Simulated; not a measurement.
# K2TeCl6, r2SCAN: a self-consistent calculation at fixed positions

Program: an electronic-structure code (development build), plane waves with its own PAW datasets. The cell is a known structure type with other elements put in, at an estimated volume. It was generated, and needn't be a real material.

## Input

Lengths are in Å, energies in eV and positions fractional. Keys for the starting density, mixing and convergence are left out.

```yaml
crystal:
  lattice:
    - [0.0, 5.254303, 5.254303]
    - [5.254303, 0.0, 5.254303]
    - [5.254303, 5.254303, 0.0]
  atoms:
    - { symbol: K, position: [0.25, 0.25, 0.25] }
    - { symbol: K, position: [0.75, 0.75, 0.75] }
    - { symbol: Te, position: [0.0, 0.0, 0.0] }
    - { symbol: Cl, position: [0.7532, 0.2468, 0.2468] }
    - { symbol: Cl, position: [0.2468, 0.7532, 0.2468] }
    - { symbol: Cl, position: [0.2468, 0.7532, 0.7532] }
    - { symbol: Cl, position: [0.7532, 0.2468, 0.7532] }
    - { symbol: Cl, position: [0.2468, 0.2468, 0.7532] }
    - { symbol: Cl, position: [0.7532, 0.7532, 0.2468] }
kpoints:
  mp_grid: { grid: [3, 3, 3], shift: [0.0, 0.0, 0.0] }
magnetization:
  spin_polarized: false
scf:
  occupations: { method: fermi_dirac, width: 0.0191 }
  lower_state_search: "off"
hamiltonian:
  pseudopotentials: { kind: paw }
  xc: r2scan
basis:
  ecutwfc: 500
```

## Result

- Free energy: -16593.7079 eV per cell, -1843.7453 eV per atom (its zero depends on the PAW datasets)
- Energy extrapolated to zero smearing: -16593.7079 eV per cell
- Valence electrons: 76
- k-points at the start of the run: 4
- Spin: not polarised

Electrons near each atom are the smooth valence density's integral over a sphere (radii in Å: K 1.40, Te 1.40, Cl 1.28). The spheres may overlap, only waves up to 11 Å⁻¹ are summed, and the values aren't ionic charges.

| Atom | Electrons |
|---|---|
| K 1 | 7.76 |
| K 2 | 7.76 |
| Te 3 | 13.73 |
| Cl 4 | 6.17 |
| Cl 5 | 6.17 |
| Cl 6 | 6.17 |
| Cl 7 | 6.17 |
| Cl 8 | 6.17 |
| Cl 9 | 6.17 |

Long-wave Fourier components of the smooth valence density, as its integral over the cell times exp(-iG·r), in electrons:

| h k l | d, Å | Re | Im |
|---|---|---|---|
| 0 0 1 | 6.067 | 14.1 | 0.00 |
| 0 1 0 | 6.067 | 14.1 | 0.00 |
| 1 0 0 | 6.067 | 14.1 | 0.00 |
| 1 1 1 | 6.067 | 14.1 | 0.00 |
| 0 1 1 | 5.254 | 10.0 | 0.00 |
| 1 0 1 | 5.254 | 10.0 | 0.00 |
| 1 1 0 | 5.254 | 10.0 | 0.00 |
| 0 1 -1 | 3.715 | 13.4 | 0.00 |
| 1 0 -1 | 3.715 | 13.4 | 0.00 |
| 1 1 2 | 3.715 | 13.4 | 0.00 |
| 1 2 1 | 3.715 | 13.4 | 0.00 |
| 1 -1 0 | 3.715 | 13.4 | 0.00 |
| 2 1 1 | 3.715 | 13.4 | 0.00 |
| 0 1 2 | 3.168 | 9.42 | 0.00 |

This state isn't known to be the ground state.
